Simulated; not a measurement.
# Ga5Zr5TlCl, PBE: a self-consistent calculation at fixed positions

Program: an electronic-structure code (development build), plane waves with its own PAW datasets. The cell is a stack of two films. It was generated, and needn't be a real material.

## Input

Lengths are in Å, energies in eV and positions fractional. Keys for the starting density, mixing and convergence are left out.

```yaml
crystal:
  lattice:
    - [3.749966, -0.0023, 0.000544]
    - [0.908284, -3.5063, -0.000735]
    - [0.002563, 0.004369, 17.680712]
  atoms:
    - { symbol: Ga, position: [0.763159, 0.103609, 0.109134] }
    - { symbol: Ga, position: [0.089869, 0.426051, 0.253542] }
    - { symbol: Ga, position: [0.422309, 0.760985, 0.400664] }
    - { symbol: Ga, position: [0.751962, 0.099613, 0.539063] }
    - { symbol: Ga, position: [0.086819, 0.4314, 0.685312] }
    - { symbol: Zr, position: [0.09444, 0.423207, 0.035505] }
    - { symbol: Zr, position: [0.431068, 0.752402, 0.182661] }
    - { symbol: Zr, position: [0.77754, 0.083228, 0.325844] }
    - { symbol: Zr, position: [0.086971, 0.431375, 0.472647] }
    - { symbol: Zr, position: [0.421005, 0.783503, 0.617028] }
    - { symbol: Tl, position: [0.724882, 0.713231, 0.792109] }
    - { symbol: Cl, position: [0.21883, 0.214041, 0.917544] }
kpoints:
  mp_grid: { grid: [5, 5, 1], shift: [0.0, 0.5, 0.0] }
magnetization:
  spin_polarized: false
scf:
  occupations: { method: fermi_dirac }
  lower_state_search: "off"
hamiltonian:
  pseudopotentials: { kind: paw }
  xc: pbe
basis:
  ecutwfc: 420
```

## Result

- Free energy: -52354.1968 eV per cell, -4362.8497 eV per atom (its zero depends on the PAW datasets)
- Energy extrapolated to zero smearing: -52354.0917 eV per cell
- Valence electrons: 145
- k-points at the start of the run: 13
- Spin: not polarised

Electrons near each atom are the smooth valence density's integral over a sphere (radii in Å: Ga 1.40, Zr 1.40, Tl 1.40, Cl 1.28). The spheres may overlap, only waves up to 11 Å⁻¹ are summed, and the values aren't ionic charges.

| Atom | Electrons |
|---|---|
| Ga 1 | 12.79 |
| Ga 2 | 12.82 |
| Ga 3 | 12.72 |
| Ga 4 | 12.82 |
| Ga 5 | 12.46 |
| Zr 6 | 10.29 |
| Zr 7 | 10.39 |
| Zr 8 | 10.38 |
| Zr 9 | 10.47 |
| Zr 10 | 10.38 |
| Tl 11 | 11.33 |
| Cl 12 | 6.34 |

Long-wave Fourier components of the smooth valence density, as its integral over the cell times exp(-iG·r), in electrons:

| h k l | d, Å | Re | Im |
|---|---|---|---|
| 0 0 1 | 17.681 | -18.4 | -15.7 |
| 0 0 2 | 8.840 | -2.95 | -14.3 |
| 0 0 3 | 5.894 | -1.32 | -6.43 |
| 0 0 4 | 4.420 | -0.66 | -3.14 |
| 1 0 0 | 3.630 | 9.12 | 1.48 |
| 1 0 1 | 3.556 | 4.78 | 1.75 |
| 1 0 -1 | 3.555 | 6.42 | -1.19 |
| 0 0 5 | 3.536 | -3.14 | -4.66 |
| 0 1 0 | 3.506 | -6.92 | -2.62 |
| 0 1 -1 | 3.439 | 3.60 | -1.57 |
| 0 1 1 | 3.438 | -6.79 | -13.7 |
| 1 0 2 | 3.358 | 1.69 | -3.45 |
| 1 0 -2 | 3.357 | -4.98 | 3.60 |
| 0 1 -2 | 3.259 | 17.9 | -10.5 |

This state isn't known to be the ground state.
